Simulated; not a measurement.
# Sr2O6H3N, r2SCAN: a self-consistent calculation at fixed positions

Program: an electronic-structure code (development build), plane waves with its own PAW datasets. The cell is a crystal's, with a point defect. It was generated, and needn't be a real material.

## Input

Lengths are in Å, energies in eV and positions fractional. Keys for the starting density, mixing and convergence are left out.

```yaml
crystal:
  lattice:
    - [3.409269, 5.763746, -0.105146]
    - [-3.244632, 5.668692, 0.085982]
    - [-0.102992, -0.005962, 3.479516]
  atoms:
    - { symbol: Sr, position: [0.666624, 0.664838, 0.994763] }
    - { symbol: Sr, position: [0.346724, 0.324635, 0.998758] }
    - { symbol: O, position: [0.00742, 0.181507, 0.980951] }
    - { symbol: O, position: [0.201222, 0.828011, 0.013447] }
    - { symbol: H, position: [0.816044, 0.984599, 0.011863] }
    - { symbol: "N", position: [0.99246, 0.999811, 0.951715] }
    - { symbol: O, position: [0.463439, 0.009878, 0.483589] }
    - { symbol: O, position: [0.004843, 0.531546, 0.4985] }
    - { symbol: O, position: [0.532505, 0.443205, 0.477014] }
    - { symbol: H, position: [0.315565, 0.984404, 0.48287] }
    - { symbol: O, position: [0.010384, 0.670675, 0.533363] }
    - { symbol: H, position: [0.710154, 0.299771, 0.472927] }
kpoints:
  mp_grid: { grid: [3, 3, 5], shift: [0.5, 0.0, 0.0] }
magnetization:
  spin_polarized: false
scf:
  occupations: { method: fermi_dirac }
  lower_state_search: "off"
hamiltonian:
  pseudopotentials: { kind: paw }
  xc: r2scan
basis:
  ecutwfc: 500
```

## Result

- Free energy: -10943.0736 eV per cell, -911.9228 eV per atom (its zero depends on the PAW datasets)
- Energy extrapolated to zero smearing: -10942.9947 eV per cell
- Valence electrons: 64
- k-points at the start of the run: 23
- Spin: not polarised

Electrons near each atom are the smooth valence density's integral over a sphere (radii in Å: Sr 1.40, O 0.95, H 0.66, N 1.02). The spheres may overlap, only waves up to 11 Å⁻¹ are summed, and the values aren't ionic charges.

| Atom | Electrons |
|---|---|
| Sr 1 | 8.06 |
| Sr 2 | 8.13 |
| O 3 | 6.03 |
| O 4 | 5.92 |
| H 5 | 0.65 |
| N 6 | 6.02 |
| O 7 | 5.78 |
| O 8 | 7.34 |
| O 9 | 5.76 |
| H 10 | 0.80 |
| O 11 | 7.29 |
| H 12 | 0.80 |

Long-wave Fourier components of the smooth valence density, as its integral over the cell times exp(-iG·r), in electrons:

| h k l | d, Å | Re | Im |
|---|---|---|---|
| 1 0 0 | 5.816 | 2.99 | -4.96 |
| 1 1 0 | 5.714 | -2.22 | 0.18 |
| 0 1 0 | 5.674 | -4.27 | 2.55 |
| 0 0 1 | 3.475 | 4.04 | 0.97 |
| 2 1 0 | 3.346 | 8.54 | -0.37 |
| 1 -1 0 | 3.322 | 4.61 | -8.58 |
| 1 2 0 | 3.265 | 5.21 | -7.66 |
| 1 0 -1 | 3.054 | 4.86 | -6.42 |
| 0 1 1 | 3.030 | 8.12 | -1.89 |
| 1 1 -1 | 2.972 | 10.6 | -8.47 |
| 1 1 1 | 2.966 | 9.84 | -8.22 |
| 1 0 1 | 2.917 | 4.07 | 0.21 |
| 2 0 0 | 2.908 | 15.3 | -2.14 |
| 0 1 -1 | 2.901 | 8.79 | -3.02 |

This state isn't known to be the ground state.
